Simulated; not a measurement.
# Se2Cr2, PBE: a self-consistent calculation at fixed positions

Program: an electronic-structure code (development build), plane waves with its own PAW datasets. The cell is a crystal's, with a point defect. It was generated, and needn't be a real material.

## Input

Lengths are in Å, energies in eV and positions fractional. Keys for the starting density, mixing and convergence are left out.

```yaml
crystal:
  lattice:
    - [3.776741, 0.004157, 0.000764]
    - [-1.88477, 3.253178, -0.016138]
    - [0.001248, -0.029724, 6.204776]
  atoms:
    - { symbol: Se, position: [0.969127, 0.075821, 0.989441] }
    - { symbol: Cr, position: [0.027834, 0.026144, 0.497962] }
    - { symbol: Se, position: [0.291627, 0.655917, 0.253022] }
    - { symbol: Cr, position: [0.696943, 0.402182, 0.715466] }
kpoints:
  mp_grid: { grid: [6, 6, 3], shift: [0.0, 0.0, 0.0] }
magnetization:
  spin_polarized: false
scf:
  occupations: { method: gaussian, width: 0.0251 }
  lower_state_search: "off"
hamiltonian:
  pseudopotentials: { kind: paw }
  xc: pbe
basis:
  ecutwfc: 420
```

## Result

- Free energy: -17690.4222 eV per cell, -4422.6055 eV per atom (its zero depends on the PAW datasets)
- Energy extrapolated to zero smearing: -17690.4211 eV per cell
- Valence electrons: 60
- k-points at the start of the run: 56
- Spin: not polarised

Electrons near each atom are the smooth valence density's integral over a sphere (radii in Å: Se 1.40, Cr 1.40). The spheres may overlap, only waves up to 11 Å⁻¹ are summed, and the values aren't ionic charges.

| Atom | Electrons |
|---|---|
| Se 1 | 15.00 |
| Cr 2 | 13.25 |
| Se 3 | 15.06 |
| Cr 4 | 13.13 |

Long-wave Fourier components of the smooth valence density, as the integral over the cell of the density times exp(-iG·r), in electrons:

| h k l | d, Å | Re | Im |
|---|---|---|---|
| 0 0 1 | 6.205 | -1.20 | -1.31 |
| 1 0 0 | 3.270 | 14.7 | -1.25 |
| 1 -1 0 | 3.264 | 8.52 | 6.05 |
| 0 1 0 | 3.255 | 5.42 | -3.03 |
| 0 0 2 | 3.102 | 0.85 | -1.94 |
| 1 0 -1 | 2.898 | 20.9 | 1.51 |
| 1 -1 1 | 2.895 | 15.9 | 13.4 |
| 0 1 -1 | 2.894 | -12.1 | -1.60 |
| 1 0 1 | 2.888 | -16.7 | 2.42 |
| 1 -1 -1 | 2.882 | -16.2 | 3.45 |
| 0 1 1 | 2.871 | 16.3 | -3.15 |
| 0 1 -2 | 2.257 | 26.8 | -12.1 |
| 1 0 -2 | 2.256 | 17.1 | 0.15 |
| 1 -1 2 | 2.254 | 17.7 | 6.86 |

This state isn't known to be the ground state. Spin polarisation was switched off, and a magnetic state may lie much lower.
